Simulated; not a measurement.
# Rh4Pr2, a composed functional: a self-consistent calculation at fixed positions

Program: an electronic-structure code (development build), plane waves with its own PAW datasets. The cell is a known structure type with other elements put in, at an estimated volume. It was generated, and needn't be a real material.

## Input

Lengths are in Å, energies in eV and positions fractional. Keys for the starting density, mixing and convergence are left out.

```yaml
crystal:
  lattice:
    - [0.0, 3.808012, 3.808012]
    - [3.808012, 0.0, 3.808012]
    - [3.808012, 3.808012, 0.0]
  atoms:
    - { symbol: Rh, position: [0.625, 0.625, 0.625] }
    - { symbol: Rh, position: [0.125, 0.625, 0.625] }
    - { symbol: Rh, position: [0.625, 0.625, 0.125] }
    - { symbol: Rh, position: [0.625, 0.125, 0.625] }
    - { symbol: Pr, position: [0.0, 0.0, 0.0] }
    - { symbol: Pr, position: [0.25, 0.25, 0.25] }
kpoints:
  mp_grid: { grid: [3, 3, 3], shift: [0, 0, 0] }
magnetization:
  spin_polarized: false
scf:
  occupations: { method: gaussian, width: 0.1151 }
hamiltonian:
  pseudopotentials: { kind: paw }
  xc: { preset: r2scan0, exx: 0.106 }
basis:
  ecutwfc: 500
```

## Result

The hybrid ran on the mesh above. Its free energy and density were then corrected to a 4×4×4 mesh, by adding the change that an r2SCAN run showed between the two meshes.

- Free energy: -39555.3777 eV per cell, -6592.5629 eV per atom (its zero depends on the PAW datasets)
- Valence electrons: 94
- k-points at the start of the run: 4
- Spin: not polarised

Electrons near each atom are the smooth valence density's integral over a sphere (radii in Å: Rh 1.40, Pr 1.40). The spheres may overlap, only waves up to 11 Å⁻¹ are summed, and the values aren't ionic charges.

| Atom | Electrons |
|---|---|
| Rh 1 | 16.40 |
| Rh 2 | 16.40 |
| Rh 3 | 16.40 |
| Rh 4 | 16.40 |
| Pr 5 | 10.47 |
| Pr 6 | 10.47 |

Long-wave Fourier components of the smooth valence density, as its integral over the cell times exp(-iG·r), in electrons:

| h k l | d, Å | Re | Im |
|---|---|---|---|
| 0 0 1 | 4.397 | -10.9 | 10.9 |
| 0 1 0 | 4.397 | -10.9 | 10.9 |
| 1 0 0 | 4.397 | -10.9 | 10.9 |
| 1 1 1 | 4.397 | -10.9 | -10.9 |
| 0 1 -1 | 2.693 | 9.22 | 0.00 |
| 1 0 -1 | 2.693 | 9.22 | 0.00 |
| 1 1 2 | 2.693 | 9.22 | 0.00 |
| 1 2 1 | 2.693 | 9.22 | 0.00 |
| 1 -1 0 | 2.693 | 9.22 | 0.00 |
| 2 1 1 | 2.693 | 9.22 | 0.00 |
| 0 1 2 | 2.296 | 14.9 | 14.9 |
| 0 2 1 | 2.296 | 14.9 | 14.9 |
| 1 0 2 | 2.296 | 14.9 | 14.9 |
| 1 1 -1 | 2.296 | 14.9 | -14.9 |

This state isn't known to be the ground state.
